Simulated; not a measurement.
# CH4, r2SCAN: a self-consistent calculation at fixed positions

Program: an electronic-structure code (development build), plane waves with its own PAW datasets. The system is an isolated atom, molecule or cluster in a periodic box.

## Input

Lengths are in Å, energies in eV and positions fractional. Keys for the starting density, mixing and convergence are left out.

```yaml
crystal:
  lattice:
    - [12.995954, 0.0, 0.0]
    - [0.0, 13.099349, 0.0]
    - [0.0, 0.0, 13.318855]
  atoms:
    - { symbol: C, position: [0.52293321, 0.516749821, 0.499881346] }
    - { symbol: H, position: [0.548046447, 0.553021672, 0.434809815] }
    - { symbol: H, position: [0.554386782, 0.442095949, 0.50542609] }
    - { symbol: H, position: [0.549107789, 0.557904051, 0.565190185] }
    - { symbol: H, position: [0.445613218, 0.51212189, 0.500240159] }
kpoints:
  mp_grid: { grid: [1, 1, 1], shift: [0.0, 0.0, 0.0] }
magnetization:
  spin_polarized: false
scf:
  occupations: { method: fixed }
  lower_state_search: "off"
hamiltonian:
  pseudopotentials: { kind: paw }
  xc: r2scan
basis:
  ecutwfc: 500
```

## Result

- Free energy: -316.5112 eV per cell, -63.3022 eV per atom (its zero depends on the PAW datasets)
- Valence electrons: 8
- k-points at the start of the run: 1
- Spin: not polarised

Electrons near each atom are the smooth valence density's integral over a sphere (radii in Å: C 1.06, H 0.66). The spheres may overlap, only waves up to 11 Å⁻¹ are summed, and the values aren't ionic charges.

| Atom | Electrons |
|---|---|
| C 1 | 4.80 |
| H 2 | 0.94 |
| H 3 | 0.91 |
| H 4 | 0.89 |
| H 5 | 0.99 |

Long-wave Fourier components of the smooth valence density, as its integral over the cell times exp(-iG·r), in electrons:

| h k l | d, Å | Re | Im |
|---|---|---|---|
| 0 0 1 | 13.319 | -7.65 | 0.03 |
| 0 1 0 | 13.099 | -7.60 | 0.80 |
| 1 0 0 | 12.996 | -7.56 | 1.15 |
| 0 1 1 | 9.339 | 7.27 | -0.76 |
| 0 1 -1 | 9.339 | 7.28 | -0.71 |
| 1 0 1 | 9.302 | 7.22 | -1.10 |
| 1 0 -1 | 9.302 | 7.25 | -1.05 |
| 1 1 0 | 9.226 | 7.07 | -1.83 |
| 1 -1 0 | 9.226 | 7.30 | -0.30 |
| 1 1 1 | 7.584 | -6.78 | 1.72 |
| 1 1 -1 | 7.584 | -6.80 | 1.68 |
| 1 -1 1 | 7.584 | -6.97 | 0.32 |
| 1 -1 -1 | 7.584 | -6.99 | 0.28 |
| 0 0 2 | 6.659 | 6.71 | -0.06 |

This state isn't known to be the ground state.
